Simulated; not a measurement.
# Cs2Cu2Nb2Se6, PBE: a self-consistent calculation at fixed positions

Program: an electronic-structure code (development build), plane waves with its own PAW datasets. The cell is a known structure type with other elements put in, then strained and with its atoms displaced. It was generated, and needn't be a real material.

## Input

Lengths are in Å, energies in eV and positions fractional. Keys for the starting density, mixing and convergence are left out.

```yaml
crystal:
  lattice:
    - [3.988363, -0.028199, -0.06747]
    - [2.048105, -7.588317, -0.054985]
    - [0.173645, -0.0286, -10.202344]
  atoms:
    - { symbol: Cs, position: [0.698813, 0.550929, 0.770048] }
    - { symbol: Cs, position: [0.246946, 0.480097, 0.278933] }
    - { symbol: Cu, position: [0.480293, 0.041342, 0.785925] }
    - { symbol: Cu, position: [0.561419, 0.935023, 0.229341] }
    - { symbol: Nb, position: [0.040555, 0.01891, 0.017217] }
    - { symbol: Nb, position: [0.027647, 0.004152, 0.513319] }
    - { symbol: Se, position: [0.101325, 0.875449, 0.750749] }
    - { symbol: Se, position: [0.943692, 0.116587, 0.232497] }
    - { symbol: Se, position: [0.388138, 0.22262, 0.948502] }
    - { symbol: Se, position: [0.625932, 0.741754, 0.447283] }
    - { symbol: Se, position: [0.638922, 0.764006, 0.030548] }
    - { symbol: Se, position: [0.352584, 0.254602, 0.553691] }
kpoints:
  mp_grid: { grid: [5, 3, 2], shift: [0.0, 0.5, 0.0] }
magnetization:
  spin_polarized: false
scf:
  occupations: { method: fermi_dirac }
  lower_state_search: "off"
hamiltonian:
  pseudopotentials: { kind: paw }
  xc: pbe
basis:
  ecutwfc: 420
```

## Result

- Free energy: -66517.7430 eV per cell, -5543.1452 eV per atom (its zero depends on the PAW datasets)
- Energy extrapolated to zero smearing: -66517.6074 eV per cell
- Valence electrons: 178
- k-points at the start of the run: 16
- Spin: not polarised

Electrons near each atom are the smooth valence density's integral over a sphere (radii in Å: Cs 1.40, Cu 1.40, Nb 1.40, Se 1.40). The spheres may overlap, only waves up to 11 Å⁻¹ are summed, and the values aren't ionic charges.

| Atom | Electrons |
|---|---|
| Cs 1 | 6.76 |
| Cs 2 | 6.72 |
| Cu 3 | 18.85 |
| Cu 4 | 18.58 |
| Nb 5 | 11.34 |
| Nb 6 | 10.96 |
| Se 7 | 15.24 |
| Se 8 | 15.31 |
| Se 9 | 15.31 |
| Se 10 | 14.98 |
| Se 11 | 15.07 |
| Se 12 | 14.95 |

Long-wave Fourier components of the smooth valence density, as its integral over the cell times exp(-iG·r), in electrons:

| h k l | d, Å | Re | Im |
|---|---|---|---|
| 0 0 1 | 10.198 | 8.41 | 1.62 |
| 0 1 0 | 7.574 | 67.1 | 3.01 |
| 0 1 1 | 6.096 | 17.6 | -0.32 |
| 0 1 -1 | 6.065 | 6.76 | -1.84 |
| 0 0 2 | 5.099 | -5.21 | 2.90 |
| 0 1 2 | 4.240 | -21.1 | -8.20 |
| 0 1 -2 | 4.219 | -16.2 | 1.10 |
| 1 1 0 | 3.869 | -30.4 | -6.49 |
| 1 0 0 | 3.842 | -27.6 | -2.54 |
| 0 2 0 | 3.787 | 1.30 | -2.75 |
| 1 1 1 | 3.659 | -16.3 | -0.68 |
| 1 0 1 | 3.633 | 15.5 | -0.87 |
| 1 1 -1 | 3.577 | 3.59 | -0.87 |
| 1 0 -1 | 3.559 | -27.2 | 8.86 |

This state isn't known to be the ground state.
